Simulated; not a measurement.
# Mg2F4, a composed functional: a self-consistent calculation at fixed positions

Program: an electronic-structure code (development build), plane waves with its own PAW datasets. The cell is strained, with displaced atoms. It was generated, and needn't be a real material.

## Input

Lengths are in Å, energies in eV and positions fractional. Keys for the starting density, mixing and convergence are left out.

```yaml
crystal:
  lattice:
    - [4.702561, 0.024175, -0.009456]
    - [0.024175, 4.719834, 0.046748]
    - [-0.006242, 0.030862, 3.088002]
  atoms:
    - { symbol: Mg, position: [0.995133, 0.010556, 0.987919] }
    - { symbol: Mg, position: [0.484493, 0.514785, 0.48249] }
    - { symbol: F, position: [0.308819, 0.304704, 0.986062] }
    - { symbol: F, position: [0.197988, 0.805527, 0.524424] }
    - { symbol: F, position: [0.687004, 0.708095, 0.028352] }
    - { symbol: F, position: [0.800477, 0.2036, 0.461047] }
kpoints:
  mp_grid: { grid: [2, 2, 4], shift: [0, 0, 0] }
magnetization:
  spin_polarized: false
scf:
  occupations: { method: fermi_dirac }
hamiltonian:
  pseudopotentials: { kind: paw }
  xc: { preset: r2scan0, exx: 0.178 }
basis:
  ecutwfc: 500
```

## Result

The hybrid ran on the mesh above. Its free energy and density were then corrected to a 4×4×6 mesh, by adding the change that an r2SCAN run showed between the two meshes.

- Free energy: -7101.6277 eV per cell, -1183.6046 eV per atom (its zero depends on the PAW datasets)
- Valence electrons: 48
- k-points at the start of the run: 12
- Spin: not polarised

Electrons near each atom are the smooth valence density's integral over a sphere (radii in Å: Mg 1.40, F 0.96). The spheres may overlap, only waves up to 11 Å⁻¹ are summed, and the values aren't ionic charges.

| Atom | Electrons |
|---|---|
| Mg 1 | 9.61 |
| Mg 2 | 9.78 |
| F 3 | 6.81 |
| F 4 | 6.82 |
| F 5 | 6.81 |
| F 6 | 6.81 |

Long-wave Fourier components of the smooth valence density, as its integral over the cell times exp(-iG·r), in electrons:

| h k l | d, Å | Re | Im |
|---|---|---|---|
| 0 1 0 | 4.719 | 0.22 | 0.26 |
| 1 0 0 | 4.702 | -0.72 | -0.58 |
| 1 1 0 | 3.348 | 17.3 | -0.27 |
| 1 -1 0 | 3.314 | 16.7 | 2.42 |
| 0 0 1 | 3.087 | 0.14 | -1.27 |
| 0 1 1 | 2.608 | 6.49 | 0.24 |
| 1 0 -1 | 2.586 | 3.15 | -0.47 |
| 1 0 1 | 2.576 | 9.34 | 2.10 |
| 0 1 -1 | 2.560 | 7.51 | -2.22 |
| 0 2 0 | 2.360 | -2.73 | -0.97 |
| 2 0 0 | 2.351 | -1.74 | 1.38 |
| 1 1 1 | 2.283 | -16.9 | -0.09 |
| 1 -1 -1 | 2.278 | 15.1 | 0.45 |
| 1 1 -1 | 2.257 | -15.2 | 0.47 |

This state isn't known to be the ground state.
